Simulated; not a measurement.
# YRe, PBE with spin-orbit coupling: a self-consistent calculation at fixed positions

Program: an electronic-structure code (development build), plane waves with its own PAW datasets. The cell is a known structure type with other elements put in, at an estimated volume. It was generated, and needn't be a real material.

## Input

Lengths are in Å, energies in eV and positions fractional. Keys for the starting density, mixing and convergence are left out.

```yaml
crystal:
  lattice:
    - [0.0, 2.741807, 2.741807]
    - [2.741807, 0.0, 2.741807]
    - [2.741807, 2.741807, 0.0]
  atoms:
    - { symbol: "Y", position: [0.0, 0.0, 0.0] }
    - { symbol: Re, position: [0.5, 0.5, 0.5] }
kpoints:
  mp_grid: { grid: [6, 6, 6], shift: [0.0, 0.0, 0.0] }
magnetization:
  noncollinear: true
  spin_orbit: true
scf:
  occupations: { method: fermi_dirac, width: 0.099 }
hamiltonian:
  pseudopotentials: { kind: paw_fr }
  xc: pbe
basis:
  ecutwfc: 420
```

## Result

- Free energy: -14741.2437 eV per cell, -7370.6218 eV per atom (its zero depends on the PAW datasets)
- Energy extrapolated to zero smearing: -14741.1943 eV per cell
- Valence electrons: 26
- k-points at the start of the run: 16
- Spin: spinor wavefunctions, with every site's spin moment under 0.01 μB

Electrons near each atom are the smooth valence density's integral over a sphere (radii in Å: Y 1.40, Re 1.40). The spheres may overlap, only waves up to 11 Å⁻¹ are summed, and the values aren't ionic charges.

| Atom | Electrons |
|---|---|
| Y 1 | 9.41 |
| Re 2 | 13.71 |

Long-wave Fourier components of the smooth valence density, as its integral over the cell times exp(-iG·r), in electrons:

| h k l | d, Å | Re | Im |
|---|---|---|---|
| 0 0 1 | 3.166 | -3.07 | 0.00 |
| 0 1 0 | 3.166 | -3.07 | 0.00 |
| 1 0 0 | 3.166 | -3.07 | 0.00 |
| 1 1 1 | 3.166 | -3.07 | 0.00 |
| 0 1 1 | 2.742 | 12.2 | 0.00 |
| 1 0 1 | 2.742 | 12.2 | 0.00 |
| 1 1 0 | 2.742 | 12.2 | 0.00 |
| 0 1 -1 | 1.939 | 6.96 | 0.00 |
| 1 0 -1 | 1.939 | 6.96 | 0.00 |
| 1 1 2 | 1.939 | 6.96 | 0.00 |
| 1 2 1 | 1.939 | 6.96 | 0.00 |
| 1 -1 0 | 1.939 | 6.96 | 0.00 |
| 2 1 1 | 1.939 | 6.96 | 0.00 |
| 0 1 2 | 1.653 | -1.27 | 0.00 |

This state isn't known to be the ground state.
